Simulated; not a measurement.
# TaCuN2, LDA with spin-orbit coupling: a self-consistent calculation at fixed positions

Program: an electronic-structure code (development build), plane waves with its own PAW datasets. The cell is strained, with displaced atoms. It was generated, and needn't be a real material.

## Input

Lengths are in Å, energies in eV and positions fractional. Keys for the starting density, mixing and convergence are left out.

```yaml
crystal:
  lattice:
    - [3.142753, -0.092583, -0.006576]
    - [-1.651556, 2.907617, 0.056479]
    - [0.041264, -1.793705, 5.746526]
  atoms:
    - { symbol: Ta, position: [0.517036, 0.986281, 0.50797] }
    - { symbol: Cu, position: [0.904208, 0.983191, 0.016485] }
    - { symbol: "N", position: [0.110464, 0.212227, 0.339184] }
    - { symbol: "N", position: [0.941114, 0.805367, 0.640217] }
kpoints:
  mp_grid: { grid: [7, 7, 3], shift: [0.5, 0.5, 0.0] }
magnetization:
  noncollinear: true
  spin_orbit: true
scf:
  occupations: { method: fermi_dirac }
hamiltonian:
  pseudopotentials: { kind: paw_fr }
  xc: lda
basis:
  ecutwfc: 420
```

## Result

- Free energy: -17008.6642 eV per cell, -4252.1660 eV per atom (its zero depends on the PAW datasets)
- Energy extrapolated to zero smearing: -17008.6635 eV per cell
- Valence electrons: 42
- k-points at the start of the run: 74
- Spin: spinor wavefunctions, with every site's spin moment under 0.01 μB

Electrons near each atom are the smooth valence density's integral over a sphere (radii in Å: Ta 1.40, Cu 1.40, N 1.02). The spheres may overlap, only waves up to 11 Å⁻¹ are summed, and the values aren't ionic charges.

| Atom | Electrons |
|---|---|
| Ta 1 | 12.07 |
| Cu 2 | 18.51 |
| N 3 | 5.06 |
| N 4 | 5.20 |

Long-wave Fourier components of the smooth valence density, as its integral over the cell times exp(-iG·r), in electrons:

| h k l | d, Å | Re | Im |
|---|---|---|---|
| 0 0 1 | 5.779 | 1.64 | -1.68 |
| 0 0 2 | 2.889 | 18.1 | -3.88 |
| 0 1 -1 | 2.801 | 11.8 | 1.59 |
| 1 -1 0 | 2.793 | 11.3 | 7.31 |
| 0 1 0 | 2.744 | 21.5 | 1.88 |
| 1 -1 1 | 2.665 | 18.8 | 3.86 |
| 1 0 0 | 2.661 | 11.1 | 7.45 |
| 1 0 -1 | 2.555 | 14.8 | 8.48 |
| 1 -1 -1 | 2.387 | 10.1 | 7.49 |
| 0 1 -2 | 2.344 | 11.4 | 5.79 |
| 1 0 1 | 2.300 | 10.8 | 5.78 |
| 0 1 1 | 2.247 | 3.15 | -0.19 |
| 1 -1 2 | 2.166 | 3.48 | 4.52 |
| 1 0 -2 | 2.108 | 1.14 | 9.62 |

This state isn't known to be the ground state.
